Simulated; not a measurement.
# Li2CaF7Hf, PBE: a self-consistent calculation at fixed positions

Program: an electronic-structure code (development build), plane waves with its own PAW datasets. The cell is a crystal's, with a point defect. It was generated, and needn't be a real material.

## Input

Lengths are in Å, energies in eV and positions fractional. Keys for the starting density, mixing and convergence are left out.

```yaml
crystal:
  lattice:
    - [0.001357, 5.218114, 0.027842]
    - [5.194769, 0.001357, 0.126395]
    - [2.467804, 2.581043, -5.254005]
  atoms:
    - { symbol: Li, position: [0.515665, 0.529756, 0.968361] }
    - { symbol: Ca, position: [0.958929, 0.019806, 0.998944] }
    - { symbol: F, position: [0.555274, 0.72389, 0.153122] }
    - { symbol: F, position: [0.285319, 0.735784, 0.819847] }
    - { symbol: F, position: [0.280901, 0.10477, 0.168055] }
    - { symbol: F, position: [0.987312, 0.632132, 0.373585] }
    - { symbol: F, position: [0.39173, 0.369048, 0.622036] }
    - { symbol: F, position: [0.631878, 0.009812, 0.351783] }
    - { symbol: F, position: [0.982209, 0.990313, 0.625919] }
    - { symbol: Hf, position: [0.209248, 0.663803, 0.568891] }
    - { symbol: Li, position: [0.727778, 0.248315, 0.479983] }
kpoints:
  mp_grid: { grid: [4, 4, 4], shift: [0.5, 0.5, 0.0] }
magnetization:
  spin_polarized: false
scf:
  occupations: { method: fermi_dirac, width: 0.0285 }
  lower_state_search: "off"
hamiltonian:
  pseudopotentials: { kind: paw }
  xc: pbe
basis:
  ecutwfc: 420
```

## Result

- Free energy: -23620.0875 eV per cell, -2147.2807 eV per atom (its zero depends on the PAW datasets)
- Energy extrapolated to zero smearing: -23620.0810 eV per cell
- Valence electrons: 91
- k-points at the start of the run: 32
- Spin: not polarised

Electrons near each atom are the smooth valence density's integral over a sphere (radii in Å: Li 1.40, Ca 1.40, F 0.96, Hf 1.40). The spheres may overlap, only waves up to 11 Å⁻¹ are summed, and the values aren't ionic charges.

| Atom | Electrons |
|---|---|
| Li 1 | 3.17 |
| Ca 2 | 8.53 |
| F 3 | 6.72 |
| F 4 | 6.79 |
| F 5 | 6.68 |
| F 6 | 6.73 |
| F 7 | 6.87 |
| F 8 | 6.73 |
| F 9 | 6.73 |
| Hf 10 | 24.51 |
| Li 11 | 3.35 |

Long-wave Fourier components of the smooth valence density, as its integral over the cell times exp(-iG·r), in electrons:

| h k l | d, Å | Re | Im |
|---|---|---|---|
| 0 0 1 | 5.326 | -20.2 | 3.39 |
| 0 1 0 | 4.758 | 1.93 | 24.3 |
| 1 0 0 | 4.706 | 4.83 | -24.6 |
| 1 0 1 | 4.666 | 10.0 | 20.0 |
| 0 1 1 | 4.579 | 8.50 | -20.0 |
| 1 1 1 | 3.680 | -16.8 | -2.24 |
| 1 -1 0 | 3.679 | -8.63 | 8.39 |
| 1 1 0 | 3.089 | 20.1 | 17.8 |
| 1 -1 1 | 3.066 | 18.0 | -2.10 |
| 0 1 -1 | 2.999 | 16.2 | -0.09 |
| 1 -1 -1 | 2.990 | 25.1 | 2.50 |
| 1 1 2 | 2.970 | 17.1 | -0.78 |
| 1 0 -1 | 2.950 | -20.7 | 4.49 |
| 1 0 2 | 2.921 | -9.06 | -1.53 |

This state isn't known to be the ground state.
